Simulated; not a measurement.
# GeLiAl, r2SCAN: a self-consistent calculation at fixed positions

Program: an electronic-structure code (development build), plane waves with its own PAW datasets. The cell matches entry 2014790 of the Crystallography Open Database, at 1.045 times its volume per atom.

## Input

Lengths are in Å, energies in eV and positions fractional. Keys for the starting density, mixing and convergence are left out.

```yaml
crystal:
  lattice:
    - [0.0, 3.033604, 3.033604]
    - [3.033604, 0.0, 3.033604]
    - [3.033604, 3.033604, 0.0]
  atoms:
    - { symbol: Ge, position: [0.5, 0.5, 0.5] }
    - { symbol: Li, position: [0.75, 0.75, 0.75] }
    - { symbol: Al, position: [0.25, 0.25, 0.25] }
kpoints:
  mp_grid: { grid: [5, 5, 5], shift: [0.0, 0.0, 0.0] }
magnetization:
  spin_polarized: false
scf:
  occupations: { method: fermi_dirac }
  lower_state_search: "off"
hamiltonian:
  pseudopotentials: { kind: paw }
  xc: r2scan
basis:
  ecutwfc: 500
```

## Result

- Free energy: -5049.4524 eV per cell, -1683.1508 eV per atom (its zero depends on the PAW datasets)
- Energy extrapolated to zero smearing: -5049.4509 eV per cell
- Valence electrons: 20
- k-points at the start of the run: 10
- Spin: not polarised

Electrons near each atom are the smooth valence density's integral over a sphere (radii in Å: Ge 1.40, Li 1.40, Al 1.40). The spheres may overlap, only waves up to 11 Å⁻¹ are summed, and the values aren't ionic charges.

| Atom | Electrons |
|---|---|
| Ge 1 | 13.14 |
| Li 2 | 2.83 |
| Al 3 | 2.01 |

Long-wave Fourier components of the smooth valence density, as its integral over the cell times exp(-iG·r), in electrons:

| h k l | d, Å | Re | Im |
|---|---|---|---|
| 0 0 1 | 3.503 | -10.6 | 1.18 |
| 0 1 0 | 3.503 | -10.6 | 1.18 |
| 1 0 0 | 3.503 | -10.6 | 1.18 |
| 1 1 1 | 3.503 | -10.6 | -1.18 |
| 0 1 1 | 3.034 | 7.47 | 0.00 |
| 1 0 1 | 3.034 | 7.47 | 0.00 |
| 1 1 0 | 3.034 | 7.47 | 0.00 |
| 0 1 -1 | 2.145 | 9.10 | 0.00 |
| 1 0 -1 | 2.145 | 9.10 | 0.00 |
| 1 1 2 | 2.145 | 9.10 | 0.00 |
| 1 -1 0 | 2.145 | 9.10 | 0.00 |
| 1 2 1 | 2.145 | 9.10 | 0.00 |
| 2 1 1 | 2.145 | 9.10 | 0.00 |
| 0 1 2 | 1.829 | -6.65 | -1.60 |

This state isn't known to be the ground state.
